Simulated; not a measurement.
# Ca2Na2C3S9, PBE: a self-consistent calculation at fixed positions

Program: an electronic-structure code (development build), plane waves with its own PAW datasets. The cell is a known structure type with other elements put in, then strained and with its atoms displaced. It was generated, and needn't be a real material.

## Input

Lengths are in Å, energies in eV and positions fractional. Keys for the starting density, mixing and convergence are left out.

```yaml
crystal:
  lattice:
    - [-5.654624, -0.102068, 0.00246]
    - [-0.115575, -6.578573, 3.955464]
    - [0.112041, 6.804647, 4.306344]
  atoms:
    - { symbol: Ca, position: [0.499649, 0.778049, 0.213931] }
    - { symbol: Ca, position: [0.482479, 0.22448, 0.782078] }
    - { symbol: Na, position: [0.003493, 0.93886, 0.92256] }
    - { symbol: Na, position: [0.509531, 0.610669, 0.619503] }
    - { symbol: C, position: [0.996525, 0.885613, 0.47442] }
    - { symbol: C, position: [0.004649, 0.457691, 0.861691] }
    - { symbol: S, position: [0.992671, 0.894807, 0.276303] }
    - { symbol: S, position: [0.976289, 0.284695, 0.880492] }
    - { symbol: S, position: [0.756001, 0.875901, 0.564225] }
    - { symbol: S, position: [0.203541, 0.57851, 0.881281] }
    - { symbol: S, position: [0.222466, 0.877497, 0.546469] }
    - { symbol: S, position: [0.776926, 0.56612, 0.864671] }
    - { symbol: C, position: [0.498219, 0.247381, 0.231022] }
    - { symbol: S, position: [0.494138, 0.05993, 0.042167] }
    - { symbol: S, position: [0.519913, 0.205617, 0.418347] }
    - { symbol: S, position: [0.52007, 0.417641, 0.21718] }
kpoints:
  mp_grid: { grid: [3, 3, 3], shift: [0.5, 0.0, 0.5] }
magnetization:
  spin_polarized: false
scf:
  occupations: { method: fermi_dirac }
  lower_state_search: "off"
hamiltonian:
  pseudopotentials: { kind: paw }
  xc: pbe
basis:
  ecutwfc: 420
```

## Result

- Free energy: -15473.3845 eV per cell, -967.0865 eV per atom (its zero depends on the PAW datasets)
- Energy extrapolated to zero smearing: -15473.3813 eV per cell
- Valence electrons: 104
- k-points at the start of the run: 14
- Spin: not polarised

Electrons near each atom are the smooth valence density's integral over a sphere (radii in Å: Ca 1.40, Na 1.40, C 1.06, S 1.32). The spheres may overlap, only waves up to 11 Å⁻¹ are summed, and the values aren't ionic charges.

| Atom | Electrons |
|---|---|
| Ca 1 | 8.46 |
| Ca 2 | 8.49 |
| Na 3 | 8.25 |
| Na 4 | 8.36 |
| C 5 | 5.17 |
| C 6 | 5.63 |
| S 7 | 5.81 |
| S 8 | 6.33 |
| S 9 | 5.96 |
| S 10 | 6.33 |
| S 11 | 6.39 |
| S 12 | 6.20 |
| C 13 | 5.20 |
| S 14 | 6.01 |
| S 15 | 5.72 |
| S 16 | 6.43 |

Long-wave Fourier components of the smooth valence density, as its integral over the cell times exp(-iG·r), in electrons:

| h k l | d, Å | Re | Im |
|---|---|---|---|
| 0 0 1 | 7.196 | 6.14 | 8.61 |
| 0 1 0 | 6.859 | 6.33 | 6.69 |
| 0 1 -1 | 6.681 | -9.64 | 0.47 |
| 1 0 0 | 5.652 | -14.4 | 1.55 |
| 1 0 -1 | 4.482 | 9.12 | -11.8 |
| 1 0 1 | 4.409 | 9.47 | 9.69 |
| 1 1 0 | 4.405 | 9.76 | 8.58 |
| 1 1 -1 | 4.392 | -8.26 | 1.82 |
| 1 -1 0 | 4.320 | 9.37 | -10.8 |
| 1 -1 1 | 4.242 | -8.02 | 0.23 |
| 0 1 1 | 4.127 | 0.85 | -16.5 |
| 0 1 -2 | 4.011 | -0.52 | 7.36 |
| 0 2 -1 | 3.835 | -3.78 | -9.36 |
| 0 0 2 | 3.598 | -4.01 | 8.45 |

This state isn't known to be the ground state.
